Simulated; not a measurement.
# VSr2O6Co, r2SCAN +U: a self-consistent calculation at fixed positions

Program: an electronic-structure code (development build), plane waves with its own PAW datasets. The cell is a known structure type with other elements put in, at an estimated volume. It was generated, and needn't be a real material.

## Input

Lengths are in Å, energies in eV and positions fractional. Keys for the starting density, mixing and convergence are left out.

```yaml
crystal:
  lattice:
    - [0.0, 3.878661, 3.878661]
    - [3.878661, 0.0, 3.878661]
    - [3.878661, 3.878661, 0.0]
  atoms:
    - { symbol: V, position: [0.0, 0.0, 0.0] }
    - { symbol: Sr, position: [0.25, 0.25, 0.25] }
    - { symbol: Sr, position: [0.75, 0.75, 0.75] }
    - { symbol: O, position: [0.75, 0.25, 0.25] }
    - { symbol: O, position: [0.25, 0.75, 0.25] }
    - { symbol: O, position: [0.25, 0.75, 0.75] }
    - { symbol: O, position: [0.75, 0.25, 0.75] }
    - { symbol: O, position: [0.25, 0.25, 0.75] }
    - { symbol: O, position: [0.75, 0.75, 0.25] }
    - { symbol: Co, position: [0.5, 0.5, 0.5] }
kpoints:
  mp_grid: { grid: [4, 4, 4], shift: [0.0, 0.0, 0.0] }
magnetization:
  spin_polarized: true
scf:
  occupations: { method: fermi_dirac }
hamiltonian:
  pseudopotentials: { kind: paw }
  xc: r2scan
  hubbard:
    projectors: all-electron-ortho-atomic
    sites:
      - { species: Co, l: d, u_eff: 2.59 }
      - { species: V, l: d, u_eff: 6.59 }
    double_counting: amf
basis:
  ecutwfc: 500
```

## Result

- Free energy: -18581.7540 eV per cell, -1858.1754 eV per atom (its zero depends on the PAW datasets)
- Energy extrapolated to zero smearing: -18581.7538 eV per cell
- Valence electrons: 86
- k-points at the start of the run: 36 (the crystal's symmetry wasn't imposed)
- Spin: collinear, with every site's spin moment under 0.01 μB

Electrons near each atom are the smooth valence density's integral over a sphere (radii in Å: V 1.40, Sr 1.40, O 0.95, Co 1.39). The spheres may overlap, only waves up to 11 Å⁻¹ are summed, and the values aren't ionic charges.

| Atom | Electrons |
|---|---|
| V 1 | 13.18 |
| Sr 2 | 8.04 |
| Sr 3 | 8.04 |
| O 4 | 5.72 |
| O 5 | 5.72 |
| O 6 | 5.72 |
| O 7 | 5.72 |
| O 8 | 5.72 |
| O 9 | 5.72 |
| Co 10 | 17.42 |

Long-wave Fourier components of the smooth valence density, as its integral over the cell times exp(-iG·r), in electrons:

| h k l | d, Å | Re | Im |
|---|---|---|---|
| 0 0 1 | 4.479 | -4.25 | 0.00 |
| 0 1 0 | 4.479 | -4.25 | 0.00 |
| 1 0 0 | 4.479 | -4.25 | 0.00 |
| 1 1 1 | 4.479 | -4.25 | 0.00 |
| 0 1 1 | 3.879 | 21.4 | 0.00 |
| 1 0 1 | 3.879 | 21.4 | 0.00 |
| 1 1 0 | 3.879 | 21.4 | 0.00 |
| 0 1 -1 | 2.743 | 19.1 | 0.00 |
| 1 0 -1 | 2.743 | 19.0 | 0.00 |
| 1 1 2 | 2.743 | 19.1 | 0.00 |
| 1 -1 0 | 2.743 | 19.0 | 0.00 |
| 1 2 1 | 2.743 | 19.1 | 0.00 |
| 2 1 1 | 2.743 | 19.0 | 0.00 |
| 0 1 2 | 2.339 | -4.12 | 0.00 |

This state isn't known to be the ground state.
